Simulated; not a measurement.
# Ge6P4, PBE: a self-consistent calculation at fixed positions

Program: an electronic-structure code (development build), plane waves with its own PAW datasets. The cell is a crystal's, with a point defect. It was generated, and needn't be a real material.

## Input

Lengths are in Å, energies in eV and positions fractional. Keys for the starting density, mixing and convergence are left out.

```yaml
crystal:
  lattice:
    - [5.795215, 0.131485, -0.104328]
    - [0.131485, 6.142368, -0.028388]
    - [-0.104328, -0.028388, 5.942002]
  atoms:
    - { symbol: Ge, position: [0.009782, 0.49596, 0.511843] }
    - { symbol: Ge, position: [0.015679, 0.497021, 0.023237] }
    - { symbol: P, position: [0.465913, 0.956462, 0.491564] }
    - { symbol: Ge, position: [0.973174, 0.015269, 0.512891] }
    - { symbol: Ge, position: [0.44956, 0.990737, 0.971566] }
    - { symbol: Ge, position: [0.508465, 0.496574, 0.009559] }
    - { symbol: P, position: [0.193031, 0.251362, 0.219036] }
    - { symbol: P, position: [0.247445, 0.77271, 0.751901] }
    - { symbol: Ge, position: [0.762298, 0.769272, 0.266033] }
    - { symbol: P, position: [0.742885, 0.240399, 0.769391] }
kpoints:
  mp_grid: { grid: [3, 3, 3], shift: [0.5, 0.5, 0.0] }
magnetization:
  spin_polarized: false
scf:
  occupations: { method: fermi_dirac }
  lower_state_search: "off"
hamiltonian:
  pseudopotentials: { kind: paw }
  xc: pbe
basis:
  ecutwfc: 420
```

## Result

- Free energy: -28787.5360 eV per cell, -2878.7536 eV per atom (its zero depends on the PAW datasets)
- Energy extrapolated to zero smearing: -28787.4675 eV per cell
- Valence electrons: 104
- k-points at the start of the run: 14
- Spin: not polarised

Electrons near each atom are the smooth valence density's integral over a sphere (radii in Å: Ge 1.40, P 1.39). The spheres may overlap, only waves up to 11 Å⁻¹ are summed, and the values aren't ionic charges.

| Atom | Electrons |
|---|---|
| Ge 1 | 12.81 |
| Ge 2 | 13.11 |
| P 3 | 4.36 |
| Ge 4 | 12.96 |
| Ge 5 | 12.96 |
| Ge 6 | 12.77 |
| P 7 | 4.66 |
| P 8 | 4.73 |
| Ge 9 | 13.06 |
| P 10 | 4.40 |

Long-wave Fourier components of the smooth valence density, as its integral over the cell times exp(-iG·r), in electrons:

| h k l | d, Å | Re | Im |
|---|---|---|---|
| 0 1 0 | 6.138 | -6.60 | 8.26 |
| 0 0 1 | 5.939 | 8.33 | -7.15 |
| 1 0 0 | 5.788 | 11.2 | 4.94 |
| 1 1 0 | 4.306 | -21.2 | -2.62 |
| 0 1 -1 | 4.286 | -22.6 | -4.79 |
| 0 1 1 | 4.251 | -5.98 | 2.23 |
| 1 0 -1 | 4.220 | -38.7 | -2.91 |
| 1 -1 0 | 4.122 | -5.73 | 2.79 |
| 1 0 1 | 4.074 | -20.7 | -8.68 |
| 1 1 -1 | 3.541 | -8.45 | -20.2 |
| 1 1 1 | 3.434 | -4.50 | 12.4 |
| 1 -1 -1 | 3.418 | -10.1 | 11.9 |
| 1 -1 1 | 3.356 | -6.23 | -22.9 |
| 0 2 0 | 3.069 | 35.1 | 4.24 |

This state isn't known to be the ground state.
